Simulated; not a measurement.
# Ti4Au8, r2SCAN: a self-consistent calculation at fixed positions

Program: an electronic-structure code (development build), plane waves with its own PAW datasets. The cell is a slab in vacuum. It was generated, and needn't be a real material.

## Input

Lengths are in Å, energies in eV and positions fractional. Keys for the starting density, mixing and convergence are left out.

```yaml
crystal:
  lattice:
    - [9.27849, 0.0, 0.0]
    - [-0.950212, 4.02562, 0.0]
    - [0.0, 0.0, 21.65502465]
  atoms:
    - { symbol: Ti, position: [0.179112, 0.848064, 0.40607505] }
    - { symbol: Ti, position: [0.540985, 0.513516, 0.46864347] }
    - { symbol: Ti, position: [0.891018, 0.210584, 0.52981586] }
    - { symbol: Ti, position: [0.253024, 0.870419, 0.5927048] }
    - { symbol: Au, position: [0.338538, 0.419909, 0.3925186] }
    - { symbol: Au, position: [0.691431, 0.098318, 0.45211388] }
    - { symbol: Au, position: [0.049891, 0.780528, 0.51679804] }
    - { symbol: Au, position: [0.4177, 0.470848, 0.5765206] }
    - { symbol: Au, position: [0.020279, 0.267242, 0.42206776] }
    - { symbol: Au, position: [0.376381, 0.941316, 0.4821062] }
    - { symbol: Au, position: [0.732288, 0.618744, 0.55021707] }
    - { symbol: Au, position: [0.097075, 0.312404, 0.6074814] }
kpoints:
  mp_grid: { grid: [2, 5, 1], shift: [0.5, 0.0, 0.0] }
magnetization:
  spin_polarized: false
scf:
  occupations: { method: fermi_dirac }
  lower_state_search: "off"
hamiltonian:
  pseudopotentials: { kind: paw }
  xc: r2scan
efield:
  axis: 3
  dipole_correction: true
basis:
  ecutwfc: 500
```

## Result

- Free energy: -115319.9688 eV per cell, -9609.9974 eV per atom (its zero depends on the PAW datasets)
- Energy extrapolated to zero smearing: -115319.7804 eV per cell
- Valence electrons: 200
- k-points at the start of the run: 5
- Spin: not polarised

Electrons near each atom are the smooth valence density's integral over a sphere (radii in Å: Ti 1.40, Au 1.40). The spheres may overlap, only waves up to 11 Å⁻¹ are summed, and the values aren't ionic charges.

| Atom | Electrons |
|---|---|
| Ti 1 | 11.14 |
| Ti 2 | 11.35 |
| Ti 3 | 11.29 |
| Ti 4 | 11.12 |
| Au 5 | 18.05 |
| Au 6 | 18.05 |
| Au 7 | 18.17 |
| Au 8 | 18.00 |
| Au 9 | 18.00 |
| Au 10 | 18.18 |
| Au 11 | 18.02 |
| Au 12 | 18.04 |

Long-wave Fourier components of the smooth valence density, as its integral over the cell times exp(-iG·r), in electrons:

| h k l | d, Å | Re | Im |
|---|---|---|---|
| 0 0 1 | 21.655 | -179 | -0.20 |
| 0 0 2 | 10.828 | 124 | 0.27 |
| 1 0 0 | 9.030 | 5.69 | -31.4 |
| 1 0 1 | 8.335 | -5.53 | 27.5 |
| 1 0 -1 | 8.335 | -2.16 | 17.6 |
| 0 0 3 | 7.218 | -56.5 | -0.15 |
| 1 0 2 | 6.935 | 1.90 | -7.86 |
| 1 0 -2 | 6.935 | -3.27 | 6.75 |
| 1 0 3 | 5.638 | 2.98 | -16.8 |
| 1 0 -3 | 5.638 | 7.98 | -29.8 |
| 0 0 4 | 5.414 | -0.43 | -0.05 |
| 1 0 4 | 4.643 | -6.18 | 32.5 |
| 1 0 -4 | 4.643 | -9.94 | 42.1 |
| 2 0 0 | 4.515 | 2.41 | -0.97 |

This state isn't known to be the ground state.
